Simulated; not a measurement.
# Ru2Sn8Mg2, a composed functional: a self-consistent calculation at fixed positions

Program: an electronic-structure code (development build), plane waves with its own PAW datasets. The cell is a slab in vacuum. It was generated, and needn't be a real material.

## Input

Lengths are in Å, energies in eV and positions fractional. Keys for the starting density, mixing and convergence are left out.

```yaml
crystal:
  lattice:
    - [6.861118, 0.0, 0.0]
    - [-0.122917, 6.875604, 0.0]
    - [0.0, 0.0, 21.73456081]
  atoms:
    - { symbol: Ru, position: [0.452275, 0.471072, 0.46066028] }
    - { symbol: Ru, position: [0.917107, 0.96803, 0.45369689] }
    - { symbol: Sn, position: [0.817152, 0.621976, 0.40902309] }
    - { symbol: Sn, position: [0.588008, 0.063301, 0.40236202] }
    - { symbol: Sn, position: [0.032414, 0.291202, 0.41335697] }
    - { symbol: Sn, position: [0.252889, 0.805648, 0.39108221] }
    - { symbol: Sn, position: [0.038182, 0.568703, 0.53556442] }
    - { symbol: Sn, position: [0.263554, 0.103714, 0.53164179] }
    - { symbol: Sn, position: [0.754759, 0.270479, 0.52312974] }
    - { symbol: Sn, position: [0.565762, 0.766702, 0.53075295] }
    - { symbol: Mg, position: [0.428496, 0.438564, 0.59521095] }
    - { symbol: Mg, position: [0.948523, 0.947369, 0.60891779] }
kpoints:
  mp_grid: { grid: [3, 3, 1], shift: [0.0, 0.5, 0.0] }
magnetization:
  spin_polarized: false
scf:
  occupations: { method: fermi_dirac, width: 0.0912 }
  lower_state_search: "off"
hamiltonian:
  pseudopotentials: { kind: paw }
  xc: { exchange: rpbe, correlation: lyp }
efield:
  axis: 3
  dipole_correction: true
basis:
  ecutwfc: 420
```

## Result

- Free energy: -63850.5635 eV per cell, -5320.8803 eV per atom (its zero depends on the PAW datasets)
- Energy extrapolated to zero smearing: -63850.4392 eV per cell
- Valence electrons: 164
- k-points at the start of the run: 5
- Spin: not polarised

Electrons near each atom are the smooth valence density's integral over a sphere (radii in Å: Ru 1.40, Sn 1.40, Mg 1.40). The spheres may overlap, only waves up to 11 Å⁻¹ are summed, and the values aren't ionic charges.

| Atom | Electrons |
|---|---|
| Ru 1 | 14.93 |
| Ru 2 | 15.20 |
| Sn 3 | 12.29 |
| Sn 4 | 12.21 |
| Sn 5 | 12.33 |
| Sn 6 | 12.12 |
| Sn 7 | 12.21 |
| Sn 8 | 12.19 |
| Sn 9 | 12.32 |
| Sn 10 | 12.24 |
| Mg 11 | 8.85 |
| Mg 12 | 8.73 |

Long-wave Fourier components of the smooth valence density, as the integral over the cell of the density times exp(-iG·r), in electrons:

| h k l | d, Å | Re | Im |
|---|---|---|---|
| 0 0 1 | 21.735 | -146 | -17.5 |
| 0 0 2 | 10.867 | 100 | 27.1 |
| 0 0 3 | 7.245 | -44.3 | -25.0 |
| 0 1 0 | 6.876 | 1.97 | 0.94 |
| 1 0 0 | 6.860 | 5.55 | 6.83 |
| 0 1 1 | 6.555 | 2.71 | -2.48 |
| 0 1 -1 | 6.555 | -3.24 | 3.71 |
| 1 0 1 | 6.542 | -1.78 | -8.69 |
| 1 0 -1 | 6.542 | -6.65 | -5.07 |
| 0 1 2 | 5.810 | -7.77 | 0.90 |
| 0 1 -2 | 5.810 | 0.34 | -9.34 |
| 1 0 2 | 5.801 | -4.39 | 10.6 |
| 1 0 -2 | 5.801 | 6.02 | 2.85 |
| 0 0 4 | 5.434 | -1.78 | 12.8 |

This state isn't known to be the ground state.
